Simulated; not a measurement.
# Sn4Co4Er4, r2SCAN: a self-consistent calculation at fixed positions

Program: an electronic-structure code (development build), plane waves with its own PAW datasets. The cell matches entry 1527132 of the Crystallography Open Database, at 1.024 times its volume per atom.

## Input

Lengths are in Å, energies in eV and positions fractional. Keys for the starting density, mixing and convergence are left out.

```yaml
crystal:
  lattice:
    - [7.157201, 0.0, 0.0]
    - [0.0, 4.530946, 0.0]
    - [0.0, 0.0, 7.503875]
  atoms:
    - { symbol: Sn, position: [0.756, 0.25, 0.623] }
    - { symbol: Sn, position: [0.744, 0.75, 0.123] }
    - { symbol: Sn, position: [0.256, 0.25, 0.877] }
    - { symbol: Sn, position: [0.244, 0.75, 0.377] }
    - { symbol: Co, position: [0.142, 0.25, 0.561] }
    - { symbol: Co, position: [0.358, 0.75, 0.061] }
    - { symbol: Co, position: [0.642, 0.25, 0.939] }
    - { symbol: Co, position: [0.858, 0.75, 0.439] }
    - { symbol: Er, position: [0.021, 0.25, 0.18] }
    - { symbol: Er, position: [0.479, 0.75, 0.68] }
    - { symbol: Er, position: [0.521, 0.25, 0.32] }
    - { symbol: Er, position: [0.979, 0.75, 0.82] }
kpoints:
  mp_grid: { grid: [3, 4, 3], shift: [0.0, 0.5, 0.0] }
magnetization:
  spin_polarized: false
scf:
  occupations: { method: fermi_dirac }
  lower_state_search: standard
hamiltonian:
  pseudopotentials: { kind: paw }
  xc: r2scan
basis:
  ecutwfc: 500
```

## Result

- Free energy: -93069.0051 eV per cell, -7755.7504 eV per atom (its zero depends on the PAW datasets)
- Energy extrapolated to zero smearing: -93068.1573 eV per cell
- Valence electrons: 212
- k-points at the start of the run: 8
- Spin: not polarised

Electrons near each atom are the smooth valence density's integral over a sphere (radii in Å: Sn 1.40, Co 1.39, Er 1.40). The spheres may overlap, only waves up to 11 Å⁻¹ are summed, and the values aren't ionic charges.

| Atom | Electrons |
|---|---|
| Sn 1 | 12.52 |
| Sn 2 | 12.52 |
| Sn 3 | 12.52 |
| Sn 4 | 12.52 |
| Co 5 | 16.50 |
| Co 6 | 16.50 |
| Co 7 | 16.50 |
| Co 8 | 16.50 |
| Er 9 | 20.06 |
| Er 10 | 20.06 |
| Er 11 | 20.06 |
| Er 12 | 20.06 |

Long-wave Fourier components of the smooth valence density, as its integral over the cell times exp(-iG·r), in electrons:

| h k l | d, Å | Re | Im |
|---|---|---|---|
| 1 0 1 | 5.179 | -5.31 | 0.00 |
| 1 0 -1 | 5.179 | -5.31 | 0.00 |
| 0 1 1 | 3.879 | -11.7 | 0.00 |
| 0 1 -1 | 3.879 | 11.7 | 0.00 |
| 0 0 2 | 3.752 | -0.73 | 0.00 |
| 2 0 0 | 3.579 | 12.8 | 0.00 |
| 1 1 1 | 3.410 | 9.37 | 0.00 |
| 1 1 -1 | 3.410 | 9.37 | 0.00 |
| 1 -1 1 | 3.410 | -9.37 | 0.00 |
| 1 -1 -1 | 3.410 | -9.37 | 0.00 |
| 1 0 2 | 3.323 | 0.54 | 0.00 |
| 1 0 -2 | 3.323 | -0.54 | 0.00 |
| 2 0 1 | 3.230 | 3.01 | 0.00 |
| 2 0 -1 | 3.230 | -3.01 | 0.00 |

This state isn't known to be the ground state.
